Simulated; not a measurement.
# Sc4As4, r2SCAN: a self-consistent calculation at fixed positions

Program: an electronic-structure code (development build), plane waves with its own PAW datasets. The cell is a slab in vacuum. It was generated, and needn't be a real material.

## Input

Lengths are in Å, energies in eV and positions fractional. Keys for the starting density, mixing and convergence are left out.

```yaml
crystal:
  lattice:
    - [6.902204, 0.0, 0.0]
    - [1.135751, -3.767445, 0.0]
    - [0.0, 0.0, 17.749299]
  atoms:
    - { symbol: Sc, position: [0.105502, 0.060438, 0.02749] }
    - { symbol: Sc, position: [0.579568, 0.317859, 0.119573] }
    - { symbol: Sc, position: [0.997406, 0.587461, 0.211499] }
    - { symbol: Sc, position: [0.488425, 0.85693, 0.291479] }
    - { symbol: As, position: [0.799592, 0.697863, 0.066318] }
    - { symbol: As, position: [0.297531, 0.914185, 0.148313] }
    - { symbol: As, position: [0.756699, 0.167996, 0.257944] }
    - { symbol: As, position: [0.210457, 0.413727, 0.353808] }
kpoints:
  mp_grid: { grid: [3, 5, 1], shift: [0.0, 0.5, 0.0] }
magnetization:
  spin_polarized: false
scf:
  occupations: { method: fermi_dirac }
  lower_state_search: "off"
hamiltonian:
  pseudopotentials: { kind: paw }
  xc: r2scan
basis:
  ecutwfc: 500
```

## Result

- Free energy: -28026.9421 eV per cell, -3503.3678 eV per atom (its zero depends on the PAW datasets)
- Energy extrapolated to zero smearing: -28026.8643 eV per cell
- Valence electrons: 104
- k-points at the start of the run: 8
- Spin: not polarised

Electrons near each atom are the smooth valence density's integral over a sphere (radii in Å: Sc 1.40, As 1.40). The spheres may overlap, only waves up to 11 Å⁻¹ are summed, and the values aren't ionic charges.

| Atom | Electrons |
|---|---|
| Sc 1 | 9.35 |
| Sc 2 | 9.53 |
| Sc 3 | 9.40 |
| Sc 4 | 9.40 |
| As 5 | 14.20 |
| As 6 | 14.29 |
| As 7 | 14.31 |
| As 8 | 13.83 |

Long-wave Fourier components of the smooth valence density, as its integral over the cell times exp(-iG·r), in electrons:

| h k l | d, Å | Re | Im |
|---|---|---|---|
| 0 0 1 | 17.749 | 30.8 | -74.6 |
| 0 0 2 | 8.875 | -20.0 | -22.3 |
| 1 0 0 | 6.608 | 3.32 | -1.31 |
| 1 0 1 | 6.193 | 4.51 | 11.9 |
| 1 0 -1 | 6.193 | 5.70 | 7.00 |
| 0 0 3 | 5.916 | 8.43 | -7.51 |
| 1 0 2 | 5.300 | 19.1 | -1.19 |
| 1 0 -2 | 5.300 | -2.65 | -2.71 |
| 0 0 4 | 4.437 | -3.02 | -21.0 |
| 1 0 3 | 4.408 | -2.30 | -2.18 |
| 1 0 -3 | 4.408 | 15.4 | -1.08 |
| 1 1 0 | 3.775 | -7.64 | -2.04 |
| 0 1 0 | 3.767 | 4.00 | 0.97 |
| 1 1 1 | 3.693 | 5.26 | -8.35 |

This state isn't known to be the ground state.
